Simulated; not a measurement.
# Sc4Sn8, r2SCAN: a self-consistent calculation at fixed positions

Program: an electronic-structure code (development build), plane waves with its own PAW datasets. The cell matches entry 2003934 of the Crystallography Open Database, at 1.019 times its volume per atom.

## Input

Lengths are in Å, energies in eV and positions fractional. Keys for the starting density, mixing and convergence are left out.

```yaml
crystal:
  lattice:
    - [0.0, 4.260041, 0.0]
    - [4.260041, 0.0, 0.0]
    - [2.130021, 2.130021, -15.618641]
  atoms:
    - { symbol: Sc, position: [0.4516, 0.2016, 0.5968] }
    - { symbol: Sc, position: [0.2016, 0.4516, 0.0968] }
    - { symbol: Sc, position: [0.5484, 0.7984, 0.4032] }
    - { symbol: Sc, position: [0.7984, 0.5484, 0.9032] }
    - { symbol: Sn, position: [0.2832, 0.0332, 0.9336] }
    - { symbol: Sn, position: [0.0332, 0.2832, 0.4336] }
    - { symbol: Sn, position: [0.7168, 0.9668, 0.0664] }
    - { symbol: Sn, position: [0.9668, 0.7168, 0.5664] }
    - { symbol: Sn, position: [0.625, 0.375, 0.25] }
    - { symbol: Sn, position: [0.375, 0.625, 0.75] }
    - { symbol: Sn, position: [0.875, 0.125, 0.75] }
    - { symbol: Sn, position: [0.125, 0.875, 0.25] }
kpoints:
  mp_grid: { grid: [4, 4, 2], shift: [0.5, 0.5, 0.0] }
magnetization:
  spin_polarized: false
scf:
  occupations: { method: fermi_dirac }
  lower_state_search: "off"
hamiltonian:
  pseudopotentials: { kind: paw }
  xc: r2scan
basis:
  ecutwfc: 500
```

## Result

- Free energy: -56877.2095 eV per cell, -4739.7675 eV per atom (its zero depends on the PAW datasets)
- Energy extrapolated to zero smearing: -56877.1188 eV per cell
- Valence electrons: 156
- k-points at the start of the run: 12
- Spin: not polarised

Electrons near each atom are the smooth valence density's integral over a sphere (radii in Å: Sc 1.40, Sn 1.40). The spheres may overlap, only waves up to 11 Å⁻¹ are summed, and the values aren't ionic charges.

| Atom | Electrons |
|---|---|
| Sc 1 | 9.43 |
| Sc 2 | 9.43 |
| Sc 3 | 9.43 |
| Sc 4 | 9.43 |
| Sn 5 | 12.33 |
| Sn 6 | 12.33 |
| Sn 7 | 12.33 |
| Sn 8 | 12.33 |
| Sn 9 | 12.29 |
| Sn 10 | 12.29 |
| Sn 11 | 12.28 |
| Sn 12 | 12.28 |

Long-wave Fourier components of the smooth valence density, as its integral over the cell times exp(-iG·r), in electrons:

| h k l | d, Å | Re | Im |
|---|---|---|---|
| 0 0 2 | 7.809 | -2.91 | 0.00 |
| 0 1 1 | 4.221 | 5.50 | 0.00 |
| 1 0 1 | 4.221 | -5.50 | 0.00 |
| 0 1 0 | 4.221 | 5.50 | 0.00 |
| 1 0 0 | 4.221 | 5.50 | 0.00 |
| 0 1 2 | 3.943 | 6.36 | 0.00 |
| 0 1 -1 | 3.943 | 6.36 | 0.00 |
| 1 0 2 | 3.943 | 6.36 | 0.00 |
| 1 0 -1 | 3.943 | -6.36 | 0.00 |
| 0 0 4 | 3.905 | 12.5 | 0.00 |
| 0 1 3 | 3.520 | 6.75 | 0.00 |
| 1 0 3 | 3.520 | -6.75 | 0.00 |
| 0 1 -2 | 3.520 | 6.75 | 0.00 |
| 1 0 -2 | 3.520 | 6.75 | 0.00 |

This state isn't known to be the ground state.
